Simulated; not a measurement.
# Ru4Nd2, r2SCAN: a self-consistent calculation at fixed positions

Program: an electronic-structure code (development build), plane waves with its own PAW datasets. The cell matches entry 1537792 of the Crystallography Open Database, at 0.977 times its volume per atom.

## Input

Lengths are in Å, energies in eV and positions fractional. Keys for the starting density, mixing and convergence are left out.

```yaml
crystal:
  lattice:
    - [0.0, 3.77781942, 3.77781942]
    - [3.77781942, 0.0, 3.77781942]
    - [3.77781942, 3.77781942, 0.0]
  atoms:
    - { symbol: Ru, position: [0.625, 0.625, 0.625] }
    - { symbol: Ru, position: [0.125, 0.625, 0.625] }
    - { symbol: Ru, position: [0.625, 0.625, 0.125] }
    - { symbol: Ru, position: [0.625, 0.125, 0.625] }
    - { symbol: Nd, position: [0.0, 0.0, 0.0] }
    - { symbol: Nd, position: [0.25, 0.25, 0.25] }
kpoints:
  mp_grid: { grid: [4, 4, 4], shift: [0.0, 0.0, 0.0] }
magnetization:
  spin_polarized: true
scf:
  occupations: { method: fermi_dirac }
hamiltonian:
  pseudopotentials: { kind: paw }
  xc: r2scan
basis:
  ecutwfc: 500
```

## Result

- Free energy: -38254.4665 eV per cell, -6375.7444 eV per atom (its zero depends on the PAW datasets)
- Energy extrapolated to zero smearing: -38254.3478 eV per cell
- Valence electrons: 92
- k-points at the start of the run: 36 (the crystal's symmetry wasn't imposed)
- Spin: collinear
- Total spin moment of the cell: about -4.2 μB

Electrons near each atom are the smooth valence density's integral over a sphere (radii in Å: Ru 1.40, Nd 1.40). The spheres may overlap, only waves up to 11 Å⁻¹ are summed, and the values aren't ionic charges. The spin moments are the program's own, from other spheres that don't overlap.

| Atom | Electrons | Spin moment, μB |
|---|---|---|
| Ru 1 | 15.29 | 0.66 |
| Ru 2 | 15.29 | 0.66 |
| Ru 3 | 15.29 | 0.66 |
| Ru 4 | 15.29 | 0.63 |
| Nd 5 | 11.68 | -3.19 |
| Nd 6 | 11.68 | -3.19 |

Long-wave Fourier components of the smooth valence density, as its integral over the cell times exp(-iG·r), in electrons:

| h k l | d, Å | Re | Im |
|---|---|---|---|
| 0 0 1 | 4.362 | -8.19 | 8.19 |
| 0 1 0 | 4.362 | -8.19 | 8.19 |
| 1 0 0 | 4.362 | -8.19 | 8.19 |
| 1 1 1 | 4.362 | -8.19 | -8.19 |
| 0 1 -1 | 2.671 | 11.0 | 0.00 |
| 1 0 -1 | 2.671 | 11.0 | 0.00 |
| 1 1 2 | 2.671 | 11.0 | 0.00 |
| 1 2 1 | 2.671 | 11.0 | 0.00 |
| 1 -1 0 | 2.671 | 11.0 | 0.00 |
| 2 1 1 | 2.671 | 11.0 | 0.00 |
| 0 1 2 | 2.278 | 14.2 | 14.2 |
| 0 2 1 | 2.278 | 14.2 | 14.2 |
| 1 0 2 | 2.278 | 14.2 | 14.2 |
| 1 1 -1 | 2.278 | 14.2 | -14.2 |

This state isn't known to be the ground state. An open f shell has many self-consistent states, and a run often ends in a higher one.
